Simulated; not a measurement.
# Sr2Ru2Ag2, PBEsol with spin-orbit coupling: a self-consistent calculation at fixed positions

Program: an electronic-structure code (development build), plane waves with its own PAW datasets. The cell is a known structure type with other elements put in, at an estimated volume. It was generated, and needn't be a real material.

## Input

Lengths are in Å, energies in eV and positions fractional. Keys for the starting density, mixing and convergence are left out.

```yaml
crystal:
  lattice:
    - [2.106728, 3.64896, 0.0]
    - [-2.106728, 3.64896, 0.0]
    - [0.0, 0.0, 8.27322]
  atoms:
    - { symbol: Sr, position: [0.0, 0.0, 0.0] }
    - { symbol: Sr, position: [0.0, 0.0, 0.5] }
    - { symbol: Ru, position: [0.3333, 0.3334, 0.25], spin: 2, spin_axis: [0.5, 0.86603, 0.0] }
    - { symbol: Ru, position: [0.6666, 0.6667, 0.75], spin: 2, spin_axis: [0.5, 0.86603, 0.0] }
    - { symbol: Ag, position: [0.3333, 0.3334, 0.75] }
    - { symbol: Ag, position: [0.6666, 0.6667, 0.25] }
kpoints:
  mp_grid: { grid: [5, 5, 2], shift: [0.0, 0.0, 0.0] }
magnetization:
  noncollinear: true
  spin_orbit: true
scf:
  occupations: { method: fermi_dirac, width: 0.0813 }
hamiltonian:
  pseudopotentials: { kind: paw_fr }
  xc: pbesol
basis:
  ecutwfc: 420
```

## Result

- Free energy: -33666.6579 eV per cell, -5611.1096 eV per atom (its zero depends on the PAW datasets)
- Energy extrapolated to zero smearing: -33666.5753 eV per cell
- Valence electrons: 90
- k-points at the start of the run: 26
- Spin: spinor wavefunctions
- Total spin moment of the cell: about (0.7, 1.2, 0.0) μB

Electrons near each atom are the smooth valence density's integral over a sphere (radii in Å: Sr 1.40, Ru 1.40, Ag 1.40). The spheres may overlap, only waves up to 11 Å⁻¹ are summed, and the values aren't ionic charges. The spin moments are the program's own, under a smooth weight round each atom that overlaps its neighbours', so an atom can show some of a neighbour's spin and they needn't add up to the total.

| Atom | Electrons | Spin moment (x, y, z), μB |
|---|---|---|
| Sr 1 | 8.16 | 0.00, 0.00, 0.00 |
| Sr 2 | 8.16 | 0.00, 0.00, 0.00 |
| Ru 3 | 15.25 | 0.26, 0.45, 0.00 |
| Ru 4 | 15.25 | 0.26, 0.45, 0.00 |
| Ag 5 | 18.51 | 0.03, 0.06, 0.00 |
| Ag 6 | 18.51 | 0.03, 0.06, 0.00 |

Long-wave Fourier components of the smooth valence density, as its integral over the cell times exp(-iG·r), in electrons:

| h k l | d, Å | Re | Im |
|---|---|---|---|
| 0 0 2 | 4.137 | -41.8 | 0.00 |
| 1 1 0 | 3.649 | -14.1 | 0.00 |
| 0 1 0 | 3.649 | -14.1 | 0.01 |
| 1 0 0 | 3.649 | -14.1 | -0.01 |
| 1 1 1 | 3.339 | -5.06 | 0.00 |
| 1 1 -1 | 3.339 | 5.06 | 0.00 |
| 0 1 1 | 3.339 | 5.06 | 0.00 |
| 0 1 -1 | 3.339 | -5.06 | 0.00 |
| 1 0 1 | 3.339 | 5.06 | 0.00 |
| 1 0 -1 | 3.339 | -5.06 | 0.00 |
| 1 1 2 | 2.736 | 28.7 | 0.00 |
| 1 1 -2 | 2.736 | 28.7 | 0.00 |
| 0 1 2 | 2.736 | 28.7 | -0.01 |
| 0 1 -2 | 2.736 | 28.7 | -0.01 |

This state isn't known to be the ground state.
